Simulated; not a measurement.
# TbS2Na, a composed functional: a self-consistent calculation at fixed positions

Program: an electronic-structure code (development build), plane waves with its own PAW datasets. The cell is a known structure type with other elements put in, at an estimated volume. It was generated, and needn't be a real material.

## Input

Lengths are in Å, energies in eV and positions fractional. Keys for the starting density, mixing and convergence are left out.

```yaml
crystal:
  lattice:
    - [1.997676, 3.460076, 0.0]
    - [-1.997676, 3.460076, 0.0]
    - [0.0, -2.306714, 6.680848]
  atoms:
    - { symbol: Tb, position: [0.0, 0.0, 0.0] }
    - { symbol: S, position: [0.25749, 0.25749, 0.77247] }
    - { symbol: S, position: [0.74251, 0.74251, 0.22753] }
    - { symbol: Na, position: [0.5, 0.5, 0.5] }
kpoints:
  mp_grid: { grid: [5, 5, 3], shift: [0.5, 0.5, 0.5] }
magnetization:
  spin_polarized: false
scf:
  occupations: { method: fermi_dirac, width: 0.0116 }
  lower_state_search: standard
hamiltonian:
  pseudopotentials: { kind: paw }
  xc: { exchange: r2scan, correlation: pbe }
basis:
  ecutwfc: 500
```

## Result

- Free energy: -13259.1087 eV per cell, -3314.7772 eV per atom (its zero depends on the PAW datasets)
- Energy extrapolated to zero smearing: -13259.1087 eV per cell
- Valence electrons: 40
- k-points at the start of the run: 24
- Spin: not polarised

Electrons near each atom are the smooth valence density's integral over a sphere (radii in Å: Tb 1.40, S 1.32, Na 1.40). The spheres may overlap, only waves up to 11 Å⁻¹ are summed, and the values aren't ionic charges.

| Atom | Electrons |
|---|---|
| Tb 1 | 16.68 |
| S 2 | 5.43 |
| S 3 | 5.43 |
| Na 4 | 8.22 |

Long-wave Fourier components of the smooth valence density, as its integral over the cell times exp(-iG·r), in electrons:

| h k l | d, Å | Re | Im |
|---|---|---|---|
| 0 0 1 | 6.681 | 9.89 | 0.00 |
| 0 1 0 | 3.410 | 5.26 | 0.00 |
| 1 1 -1 | 3.410 | 5.25 | 0.00 |
| 1 0 0 | 3.410 | 5.26 | 0.00 |
| 0 0 2 | 3.340 | 13.2 | 0.00 |
| 1 1 0 | 3.271 | 12.9 | 0.00 |
| 0 1 -1 | 3.271 | 12.9 | 0.00 |
| 1 0 -1 | 3.271 | 12.9 | 0.00 |
| 0 1 1 | 2.847 | 22.4 | 0.00 |
| 1 1 -2 | 2.847 | 22.4 | 0.00 |
| 1 0 1 | 2.847 | 22.4 | 0.00 |
| 0 1 -2 | 2.619 | 3.03 | 0.00 |
| 1 1 1 | 2.619 | 3.01 | 0.00 |
| 1 0 -2 | 2.619 | 3.03 | 0.00 |

This state isn't known to be the ground state.
